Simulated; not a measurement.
# Li3Au, PBE: a self-consistent calculation at fixed positions

Program: an electronic-structure code (development build), plane waves with its own PAW datasets. The cell is strained, with displaced atoms. It was generated, and needn't be a real material.

## Input

Lengths are in Å, energies in eV and positions fractional. Keys for the starting density, mixing and convergence are left out.

```yaml
crystal:
  lattice:
    - [0.017164, 3.184739, 3.173517]
    - [3.171934, 0.013213, 3.177469]
    - [3.194905, 3.211662, -0.009758]
  atoms:
    - { symbol: Li, position: [0.218845, 0.248683, 0.25618] }
    - { symbol: Li, position: [0.751607, 0.754193, 0.739432] }
    - { symbol: Li, position: [0.498772, 0.492989, 0.521328] }
    - { symbol: Au, position: [0.991206, 0.010864, 0.006809] }
kpoints:
  mp_grid: { grid: [5, 5, 5], shift: [0.5, 0.5, 0.0] }
magnetization:
  spin_polarized: false
scf:
  occupations: { method: fermi_dirac }
  lower_state_search: "off"
hamiltonian:
  pseudopotentials: { kind: paw }
  xc: pbe
basis:
  ecutwfc: 420
```

## Result

- Free energy: -13764.9994 eV per cell, -3441.2498 eV per atom (its zero depends on the PAW datasets)
- Energy extrapolated to zero smearing: -13764.9745 eV per cell
- Valence electrons: 28
- k-points at the start of the run: 63
- Spin: not polarised

Electrons near each atom are the smooth valence density's integral over a sphere (radii in Å: Li 1.40, Au 1.40). The spheres may overlap, only waves up to 11 Å⁻¹ are summed, and the values aren't ionic charges.

| Atom | Electrons |
|---|---|
| Li 1 | 2.78 |
| Li 2 | 2.78 |
| Li 3 | 2.59 |
| Au 4 | 17.80 |

Long-wave Fourier components of the smooth valence density, as its integral over the cell times exp(-iG·r), in electrons:

| h k l | d, Å | Re | Im |
|---|---|---|---|
| 0 0 1 | 3.697 | 11.4 | -0.32 |
| 1 1 1 | 3.682 | 11.3 | -0.64 |
| 0 1 0 | 3.662 | 11.6 | -1.03 |
| 1 0 0 | 3.656 | 12.0 | 0.77 |
| 1 0 1 | 3.191 | 10.4 | -0.49 |
| 1 1 0 | 3.180 | 10.4 | -0.39 |
| 0 1 1 | 3.175 | 10.3 | -1.55 |
| 1 1 2 | 2.265 | 13.1 | -0.82 |
| 0 1 -1 | 2.258 | 13.1 | -0.01 |
| 1 0 -1 | 2.249 | 13.0 | 1.29 |
| 2 1 1 | 2.248 | 13.0 | 0.47 |
| 1 2 1 | 2.245 | 13.0 | -0.82 |
| 1 -1 0 | 2.237 | 13.0 | 1.29 |
| 1 0 2 | 1.932 | 5.19 | 0.17 |

This state isn't known to be the ground state.
